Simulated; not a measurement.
# GaMn3N, PBE: a self-consistent calculation at fixed positions

Program: an electronic-structure code (development build), plane waves with its own PAW datasets. The cell is strained, with displaced atoms. It was generated, and needn't be a real material.

## Input

Lengths are in Å, energies in eV and positions fractional. Keys for the starting density, mixing and convergence are left out.

```yaml
crystal:
  lattice:
    - [4.003341, 0.16917, -0.067231]
    - [0.16917, 3.906472, 0.086812]
    - [-0.067231, 0.086812, 4.056037]
  atoms:
    - { symbol: Ga, position: [0.043945, 0.998607, 0.002659] }
    - { symbol: Mn, position: [0.029569, 0.497254, 0.456486] }
    - { symbol: Mn, position: [0.458102, 0.029276, 0.508951] }
    - { symbol: Mn, position: [0.498002, 0.465337, 0.995147] }
    - { symbol: "N", position: [0.48318, 0.476897, 0.546686] }
kpoints:
  mp_grid: { grid: [5, 5, 5], shift: [0.5, 0.0, 0.5] }
magnetization:
  spin_polarized: false
scf:
  occupations: { method: cold, width: 0.0314 }
  lower_state_search: "off"
hamiltonian:
  pseudopotentials: { kind: paw }
  xc: pbe
basis:
  ecutwfc: 420
```

## Result

- Free energy: -15862.8718 eV per cell, -3172.5744 eV per atom (its zero depends on the PAW datasets)
- Energy extrapolated to zero smearing: -15862.8713 eV per cell
- Valence electrons: 63
- k-points at the start of the run: 63
- Spin: not polarised

Electrons near each atom are the smooth valence density's integral over a sphere (radii in Å: Ga 1.40, Mn 1.40, N 1.02). The spheres may overlap, only waves up to 11 Å⁻¹ are summed, and the values aren't ionic charges.

| Atom | Electrons |
|---|---|
| Ga 1 | 12.08 |
| Mn 2 | 14.91 |
| Mn 3 | 15.13 |
| Mn 4 | 14.93 |
| N 5 | 5.18 |

Long-wave Fourier components of the smooth valence density, as the integral over the cell of the density times exp(-iG·r), in electrons:

| h k l | d, Å | Re | Im |
|---|---|---|---|
| 0 0 1 | 4.051 | -4.96 | -1.26 |
| 1 0 0 | 3.990 | -5.73 | -8.82 |
| 0 1 0 | 3.893 | -5.36 | -5.49 |
| 1 1 0 | 2.915 | 1.41 | 1.76 |
| 1 0 -1 | 2.896 | 1.90 | 6.98 |
| 0 1 1 | 2.873 | 2.05 | 2.30 |
| 1 0 1 | 2.793 | 1.27 | -2.36 |
| 0 1 -1 | 2.745 | 1.49 | -1.48 |
| 1 -1 0 | 2.673 | 2.43 | -6.72 |
| 1 1 1 | 2.375 | 30.8 | 1.31 |
| 1 1 -1 | 2.358 | 30.3 | -4.18 |
| 1 -1 -1 | 2.291 | 28.1 | -4.47 |
| 1 -1 1 | 2.176 | 28.3 | 0.87 |
| 0 0 2 | 2.026 | 30.3 | 2.14 |

This state isn't known to be the ground state. Spin polarisation was switched off, and a magnetic state may lie much lower.
